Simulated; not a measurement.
# Cs2CdCl4, a composed functional: a self-consistent calculation at fixed positions

Program: an electronic-structure code (development build), plane waves with its own PAW datasets. The cell is strained, with displaced atoms. It was generated, and needn't be a real material.

## Input

Lengths are in Å, energies in eV and positions fractional. Keys for the starting density, mixing and convergence are left out.

```yaml
crystal:
  lattice:
    - [0.00113, 5.306533, 0.001144]
    - [5.30106, 0.00113, -0.005669]
    - [2.660192, 2.651996, -8.512661]
  atoms:
    - { symbol: Cs, position: [0.337795, 0.361801, 0.27771] }
    - { symbol: Cs, position: [0.624793, 0.639752, 0.719677] }
    - { symbol: Cd, position: [0.978252, 0.998089, 0.015935] }
    - { symbol: Cl, position: [0.127839, 0.162304, 0.703965] }
    - { symbol: Cl, position: [0.852177, 0.864713, 0.297146] }
    - { symbol: Cl, position: [0.529365, 0.007489, 0.000325] }
    - { symbol: Cl, position: [0.993417, 0.515253, 0.005766] }
kpoints:
  mp_grid: { grid: [4, 4, 2], shift: [0.5, 0.5, 0.0] }
magnetization:
  spin_polarized: false
scf:
  occupations: { method: gaussian, width: 0.0149 }
  lower_state_search: "off"
hamiltonian:
  pseudopotentials: { kind: paw }
  xc: { exchange: r2scan, correlation: pbe }
basis:
  ecutwfc: 500
```

## Result

- Free energy: -23986.8628 eV per cell, -3426.6947 eV per atom (its zero depends on the PAW datasets)
- Energy extrapolated to zero smearing: -23986.8628 eV per cell
- Valence electrons: 66
- k-points at the start of the run: 16
- Spin: not polarised

Electrons near each atom are the smooth valence density's integral over a sphere (radii in Å: Cs 1.40, Cd 1.40, Cl 1.28). The spheres may overlap, only waves up to 11 Å⁻¹ are summed, and the values aren't ionic charges.

| Atom | Electrons |
|---|---|
| Cs 1 | 6.69 |
| Cs 2 | 6.69 |
| Cd 3 | 18.66 |
| Cl 4 | 6.24 |
| Cl 5 | 6.29 |
| Cl 6 | 6.31 |
| Cl 7 | 6.29 |

Long-wave Fourier components of the smooth valence density, as its integral over the cell times exp(-iG·r), in electrons:

| h k l | d, Å | Re | Im |
|---|---|---|---|
| 0 0 1 | 8.510 | 25.2 | -2.09 |
| 1 0 0 | 5.067 | 17.0 | 3.17 |
| 1 0 1 | 5.065 | 15.5 | 1.13 |
| 0 1 1 | 5.064 | 16.2 | -1.62 |
| 0 1 0 | 5.058 | 16.1 | -0.08 |
| 0 0 2 | 4.255 | 7.81 | -3.71 |
| 0 1 2 | 3.878 | 14.1 | -1.42 |
| 1 0 -1 | 3.876 | 14.2 | 5.15 |
| 1 0 2 | 3.875 | 13.9 | 0.29 |
| 0 1 -1 | 3.869 | 14.1 | 2.43 |
| 1 1 1 | 3.751 | 23.9 | 3.04 |
| 1 -1 0 | 3.749 | 23.6 | 4.30 |
| 1 1 2 | 3.434 | 2.02 | 0.73 |
| 1 -1 -1 | 3.434 | 2.33 | 2.62 |

This state isn't known to be the ground state.
